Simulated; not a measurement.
# Ga4Au8, PBE: a self-consistent calculation at fixed positions

Program: an electronic-structure code (development build), plane waves with its own PAW datasets. The cell is strained, with displaced atoms. It was generated, and needn't be a real material.

## Input

Lengths are in Å, energies in eV and positions fractional. Keys for the starting density, mixing and convergence are left out.

```yaml
crystal:
  lattice:
    - [3.119311, -0.149944, -0.009681]
    - [1.982045, -8.910783, -0.179797]
    - [0.021181, -0.135884, -6.947755]
  atoms:
    - { symbol: Ga, position: [0.275088, 0.422499, 0.229024] }
    - { symbol: Ga, position: [0.702541, 0.575343, 0.716317] }
    - { symbol: Au, position: [0.329099, 0.352831, 0.5891] }
    - { symbol: Au, position: [0.640518, 0.645152, 0.105128] }
    - { symbol: Au, position: [0.485851, 0.065864, 0.999031] }
    - { symbol: Au, position: [0.5235, 0.942316, 0.498578] }
    - { symbol: Ga, position: [0.054272, 0.872455, 0.194517] }
    - { symbol: Ga, position: [0.943329, 0.12903, 0.694197] }
    - { symbol: Au, position: [0.158671, 0.653892, 0.452297] }
    - { symbol: Au, position: [0.834159, 0.347025, 0.944609] }
    - { symbol: Au, position: [0.112828, 0.820721, 0.823559] }
    - { symbol: Au, position: [0.962264, 0.172625, 0.329886] }
kpoints:
  mp_grid: { grid: [6, 2, 3], shift: [0.5, 0.5, 0.0] }
magnetization:
  spin_polarized: false
scf:
  occupations: { method: fermi_dirac }
  lower_state_search: "off"
hamiltonian:
  pseudopotentials: { kind: paw }
  xc: pbe
basis:
  ecutwfc: 420
```

## Result

- Free energy: -120326.9173 eV per cell, -10027.2431 eV per atom (its zero depends on the PAW datasets)
- Energy extrapolated to zero smearing: -120326.8681 eV per cell
- Valence electrons: 204
- k-points at the start of the run: 18
- Spin: not polarised

Electrons near each atom are the smooth valence density's integral over a sphere (radii in Å: Ga 1.40, Au 1.40). The spheres may overlap, only waves up to 11 Å⁻¹ are summed, and the values aren't ionic charges.

| Atom | Electrons |
|---|---|
| Ga 1 | 12.32 |
| Ga 2 | 12.40 |
| Au 3 | 18.09 |
| Au 4 | 18.05 |
| Au 5 | 17.97 |
| Au 6 | 18.00 |
| Ga 7 | 12.39 |
| Ga 8 | 12.44 |
| Au 9 | 18.11 |
| Au 10 | 18.02 |
| Au 11 | 17.93 |
| Au 12 | 17.98 |

Long-wave Fourier components of the smooth valence density, as its integral over the cell times exp(-iG·r), in electrons:

| h k l | d, Å | Re | Im |
|---|---|---|---|
| 0 1 0 | 8.800 | 2.23 | -0.82 |
| 0 0 1 | 6.944 | -2.81 | -0.53 |
| 0 1 1 | 5.557 | 3.16 | 0.85 |
| 0 1 -1 | 5.351 | -2.21 | 0.85 |
| 0 2 0 | 4.400 | -3.47 | -1.71 |
| 0 2 1 | 3.784 | -8.62 | 2.30 |
| 0 2 -1 | 3.653 | 6.52 | 4.50 |
| 0 0 2 | 3.472 | 7.94 | -5.81 |
| 0 1 2 | 3.273 | 8.19 | 10.0 |
| 0 1 -2 | 3.188 | 3.68 | -14.5 |
| 1 1 0 | 3.112 | 9.73 | -3.79 |
| 1 0 0 | 3.012 | 9.13 | -5.34 |
| 0 3 0 | 2.933 | 14.2 | -1.78 |
| 1 2 0 | 2.862 | -5.12 | 5.08 |

This state isn't known to be the ground state.
